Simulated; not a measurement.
# Mg2Si, PBE: a self-consistent calculation at fixed positions

Program: an electronic-structure code (development build), plane waves with its own PAW datasets. The cell is strained, with displaced atoms. It was generated, and needn't be a real material.

## Input

Lengths are in Å, energies in eV and positions fractional. Keys for the starting density, mixing and convergence are left out.

```yaml
crystal:
  lattice:
    - [0.006414, 3.340924, 3.312764]
    - [3.178473, 0.049586, 3.269593]
    - [3.168853, 3.288132, 0.059205]
  atoms:
    - { symbol: Mg, position: [0.264186, 0.233396, 0.25608] }
    - { symbol: Mg, position: [0.745855, 0.688996, 0.801109] }
    - { symbol: Si, position: [0.98727, 0.029618, 0.066512] }
kpoints:
  mp_grid: { grid: [5, 5, 5], shift: [0.0, 0.5, 0.5] }
magnetization:
  spin_polarized: false
scf:
  occupations: { method: methfessel_paxton, width: 0.0735 }
  lower_state_search: "off"
hamiltonian:
  pseudopotentials: { kind: paw }
  xc: pbe
basis:
  ecutwfc: 420
```

## Result

- Free energy: -4483.5006 eV per cell, -1494.5002 eV per atom (its zero depends on the PAW datasets)
- Energy extrapolated to zero smearing: -4483.5006 eV per cell
- Valence electrons: 24
- k-points at the start of the run: 63
- Spin: not polarised

Electrons near each atom are the smooth valence density's integral over a sphere (radii in Å: Mg 1.40, Si 1.40). The spheres may overlap, only waves up to 11 Å⁻¹ are summed, and the values aren't ionic charges.

| Atom | Electrons |
|---|---|
| Mg 1 | 8.90 |
| Mg 2 | 8.94 |
| Si 3 | 3.31 |

Long-wave Fourier components of the smooth valence density, as its integral over the cell times exp(-iG·r), in electrons:

| h k l | d, Å | Re | Im |
|---|---|---|---|
| 1 1 1 | 3.783 | 2.52 | -0.97 |
| 1 0 0 | 3.773 | 1.02 | 0.19 |
| 0 1 0 | 3.710 | -0.28 | -0.91 |
| 0 0 1 | 3.695 | 3.80 | -1.14 |
| 1 0 1 | 3.288 | -12.9 | 2.58 |
| 1 1 0 | 3.260 | -12.6 | -3.20 |
| 0 1 1 | 3.170 | -13.4 | -1.71 |
| 2 1 1 | 2.352 | 12.8 | -0.09 |
| 1 -1 0 | 2.284 | 12.1 | -3.30 |
| 1 1 2 | 2.281 | 12.4 | -1.99 |
| 0 1 -1 | 2.280 | 11.0 | 4.91 |
| 1 2 1 | 2.279 | 11.8 | 3.20 |
| 1 0 -1 | 2.267 | 12.2 | 1.89 |
| 2 1 2 | 1.992 | 0.25 | 0.03 |

This state isn't known to be the ground state.
